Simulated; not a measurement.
# Te2OsSc6, PBE: a self-consistent calculation at fixed positions

Program: an electronic-structure code (development build), plane waves with its own PAW datasets. The cell is disordered. It was generated, and needn't be a real material.

## Input

Lengths are in Å, energies in eV and positions fractional. Keys for the starting density, mixing and convergence are left out.

```yaml
crystal:
  lattice:
    - [5.693177, -0.194093, 0.795412]
    - [-0.973237, 6.048519, -0.458868]
    - [-0.272799, -0.735787, 6.202137]
  atoms:
    - { symbol: Te, position: [0.006203, 0.756428, 0.410908] }
    - { symbol: Te, position: [0.956514, 0.469815, 0.728542] }
    - { symbol: Os, position: [0.660218, 0.396945, 0.412213] }
    - { symbol: Sc, position: [0.261783, 0.147482, 0.647034] }
    - { symbol: Sc, position: [0.971515, 0.887852, 0.006781] }
    - { symbol: Sc, position: [0.552388, 0.121069, 0.008651] }
    - { symbol: Sc, position: [0.507215, 0.778546, 0.306941] }
    - { symbol: Sc, position: [0.153402, 0.340859, 0.268187] }
    - { symbol: Sc, position: [0.444165, 0.642258, 0.783686] }
kpoints:
  mp_grid: { grid: [3, 3, 3], shift: [0.0, 0.5, 0.5] }
magnetization:
  spin_polarized: false
scf:
  occupations: { method: fermi_dirac }
  lower_state_search: "off"
hamiltonian:
  pseudopotentials: { kind: paw }
  xc: pbe
basis:
  ecutwfc: 420
```

## Result

- Free energy: -38159.6819 eV per cell, -4239.9647 eV per atom (its zero depends on the PAW datasets)
- Energy extrapolated to zero smearing: -38159.5040 eV per cell
- Valence electrons: 114
- k-points at the start of the run: 14
- Spin: not polarised

Electrons near each atom are the smooth valence density's integral over a sphere (radii in Å: Te 1.40, Os 1.40, Sc 1.40). The spheres may overlap, only waves up to 11 Å⁻¹ are summed, and the values aren't ionic charges.

| Atom | Electrons |
|---|---|
| Te 1 | 14.37 |
| Te 2 | 14.34 |
| Os 3 | 14.82 |
| Sc 4 | 9.64 |
| Sc 5 | 9.59 |
| Sc 6 | 9.54 |
| Sc 7 | 9.56 |
| Sc 8 | 9.58 |
| Sc 9 | 9.54 |

Long-wave Fourier components of the smooth valence density, as its integral over the cell times exp(-iG·r), in electrons:

| h k l | d, Å | Re | Im |
|---|---|---|---|
| 0 0 1 | 6.133 | -14.6 | -3.36 |
| 0 1 0 | 5.934 | -13.6 | 3.48 |
| 1 0 0 | 5.624 | 6.17 | -0.22 |
| 0 1 -1 | 4.674 | 13.6 | 5.03 |
| 1 -1 0 | 4.525 | -2.61 | -15.0 |
| 1 0 1 | 4.283 | 0.27 | 3.90 |
| 1 0 -1 | 4.020 | -9.53 | -3.38 |
| 1 -1 1 | 3.999 | -1.35 | 7.95 |
| 0 1 1 | 3.947 | 20.8 | -5.96 |
| 1 1 0 | 3.748 | -6.39 | -0.81 |
| 1 -1 -1 | 3.365 | -0.62 | 17.2 |
| 1 1 -1 | 3.292 | -9.05 | 15.0 |
| 1 1 1 | 3.111 | 7.81 | 4.60 |
| 0 0 2 | 3.067 | -6.67 | 15.2 |

This state isn't known to be the ground state.
